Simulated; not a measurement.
# CsHgN3O6, PBE: a self-consistent calculation at fixed positions

Program: an electronic-structure code (development build), plane waves with its own PAW datasets. The cell matches entry 1010350 of the Crystallography Open Database, at 0.984 times its volume per atom.

## Input

Lengths are in Å, energies in eV and positions fractional. Keys for the starting density, mixing and convergence are left out.

```yaml
crystal:
  lattice:
    - [5.444993, 0.0, 0.0]
    - [0.0, 5.444993, 0.0]
    - [0.0, 0.0, 5.444993]
  atoms:
    - { symbol: Cs, position: [0.0, 0.0, 0.0] }
    - { symbol: Hg, position: [0.5, 0.5, 0.5] }
    - { symbol: "N", position: [0.0, 0.5, 0.5] }
    - { symbol: "N", position: [0.5, 0.0, 0.5] }
    - { symbol: "N", position: [0.5, 0.5, 0.0] }
    - { symbol: O, position: [0.0, 0.24, 0.5] }
    - { symbol: O, position: [0.0, 0.76, 0.5] }
    - { symbol: O, position: [0.5, 0.0, 0.24] }
    - { symbol: O, position: [0.5, 0.0, 0.76] }
    - { symbol: O, position: [0.24, 0.5, 0.0] }
    - { symbol: O, position: [0.76, 0.5, 0.0] }
kpoints:
  mp_grid: { grid: [4, 4, 4], shift: [0.0, 0.0, 0.0] }
magnetization:
  spin_polarized: false
scf:
  occupations: { method: cold, width: 0.0125 }
  lower_state_search: "off"
hamiltonian:
  pseudopotentials: { kind: paw }
  xc: pbe
basis:
  ecutwfc: 420
```

## Result

- Free energy: -24017.1144 eV per cell, -2183.3740 eV per atom (its zero depends on the PAW datasets)
- Energy extrapolated to zero smearing: -24017.1141 eV per cell
- Valence electrons: 80
- k-points at the start of the run: 11
- Spin: not polarised

Electrons near each atom are the smooth valence density's integral over a sphere (radii in Å: Cs 1.40, Hg 1.40, N 1.02, O 0.95). The spheres may overlap, only waves up to 11 Å⁻¹ are summed, and the values aren't ionic charges.

| Atom | Electrons |
|---|---|
| Cs 1 | 6.74 |
| Hg 2 | 18.48 |
| N 3 | 5.00 |
| N 4 | 5.00 |
| N 5 | 5.00 |
| O 6 | 5.53 |
| O 7 | 5.53 |
| O 8 | 5.53 |
| O 9 | 5.53 |
| O 10 | 5.53 |
| O 11 | 5.53 |

Long-wave Fourier components of the smooth valence density, as its integral over the cell times exp(-iG·r), in electrons:

| h k l | d, Å | Re | Im |
|---|---|---|---|
| 0 0 1 | 5.445 | -14.4 | 0.00 |
| 0 1 0 | 5.445 | -14.4 | 0.00 |
| 1 0 0 | 5.445 | -14.4 | 0.00 |
| 0 1 1 | 3.850 | 5.86 | 0.00 |
| 0 1 -1 | 3.850 | 5.86 | 0.00 |
| 1 0 1 | 3.850 | 5.86 | 0.00 |
| 1 0 -1 | 3.850 | 5.86 | 0.00 |
| 1 1 0 | 3.850 | 5.86 | 0.00 |
| 1 -1 0 | 3.850 | 5.86 | 0.00 |
| 1 1 1 | 3.144 | -1.82 | 0.00 |
| 1 1 -1 | 3.144 | -1.82 | 0.00 |
| 1 -1 1 | 3.144 | -1.82 | 0.00 |
| 1 -1 -1 | 3.144 | -1.82 | 0.00 |
| 0 0 2 | 2.723 | 30.2 | 0.00 |

This state isn't known to be the ground state.
